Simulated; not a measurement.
# Cu3VSe4, PBE: a self-consistent calculation at fixed positions

Program: an electronic-structure code (development build), plane waves with its own PAW datasets. The cell is disordered. It was generated, and needn't be a real material.

## Input

Lengths are in Å, energies in eV and positions fractional. Keys for the starting density, mixing and convergence are left out.

```yaml
crystal:
  lattice:
    - [6.46568, 0.388474, -0.197909]
    - [-1.216785, 4.59206, -1.049933]
    - [-0.261554, 0.4327, 6.26507]
  atoms:
    - { symbol: Cu, position: [0.870346, 0.625988, 0.749965] }
    - { symbol: Cu, position: [0.308232, 0.932796, 0.683397] }
    - { symbol: Cu, position: [0.738407, 0.132706, 0.955894] }
    - { symbol: V, position: [0.051137, 0.433138, 0.347114] }
    - { symbol: Se, position: [0.721425, 0.998043, 0.49208] }
    - { symbol: Se, position: [0.125667, 0.910976, 0.110645] }
    - { symbol: Se, position: [0.488022, 0.418975, 0.494512] }
    - { symbol: Se, position: [0.575801, 0.622293, 0.111609] }
kpoints:
  mp_grid: { grid: [3, 4, 3], shift: [0.5, 0.5, 0.0] }
magnetization:
  spin_polarized: false
scf:
  occupations: { method: fermi_dirac }
  lower_state_search: "off"
hamiltonian:
  pseudopotentials: { kind: paw }
  xc: pbe
basis:
  ecutwfc: 420
```

## Result

- Free energy: -44659.1555 eV per cell, -5582.3944 eV per atom (its zero depends on the PAW datasets)
- Energy extrapolated to zero smearing: -44659.0004 eV per cell
- Valence electrons: 134
- k-points at the start of the run: 18
- Spin: not polarised

Electrons near each atom are the smooth valence density's integral over a sphere (radii in Å: Cu 1.40, V 1.40, Se 1.40). The spheres may overlap, only waves up to 11 Å⁻¹ are summed, and the values aren't ionic charges.

| Atom | Electrons |
|---|---|
| Cu 1 | 18.09 |
| Cu 2 | 17.97 |
| Cu 3 | 18.03 |
| V 4 | 11.48 |
| Se 5 | 14.72 |
| Se 6 | 14.76 |
| Se 7 | 14.75 |
| Se 8 | 14.70 |

Long-wave Fourier components of the smooth valence density, as its integral over the cell times exp(-iG·r), in electrons:

| h k l | d, Å | Re | Im |
|---|---|---|---|
| 1 0 0 | 6.337 | -4.24 | 19.8 |
| 0 0 1 | 6.195 | -3.36 | 9.59 |
| 0 1 0 | 4.722 | 8.72 | 12.2 |
| 1 0 -1 | 4.660 | 16.1 | 9.81 |
| 1 0 1 | 4.231 | 2.66 | 9.47 |
| 1 -1 0 | 4.207 | -6.54 | -12.7 |
| 0 1 -1 | 4.073 | 17.1 | -5.11 |
| 1 -1 1 | 3.607 | 21.8 | -19.8 |
| 0 1 1 | 3.502 | 1.16 | 15.6 |
| 1 1 0 | 3.471 | 10.0 | -1.23 |
| 1 -1 -1 | 3.366 | -24.1 | 13.6 |
| 1 1 -1 | 3.270 | 16.1 | 3.43 |
| 2 0 0 | 3.169 | -12.9 | -4.99 |
| 0 0 2 | 3.097 | 10.9 | -15.3 |

This state isn't known to be the ground state.
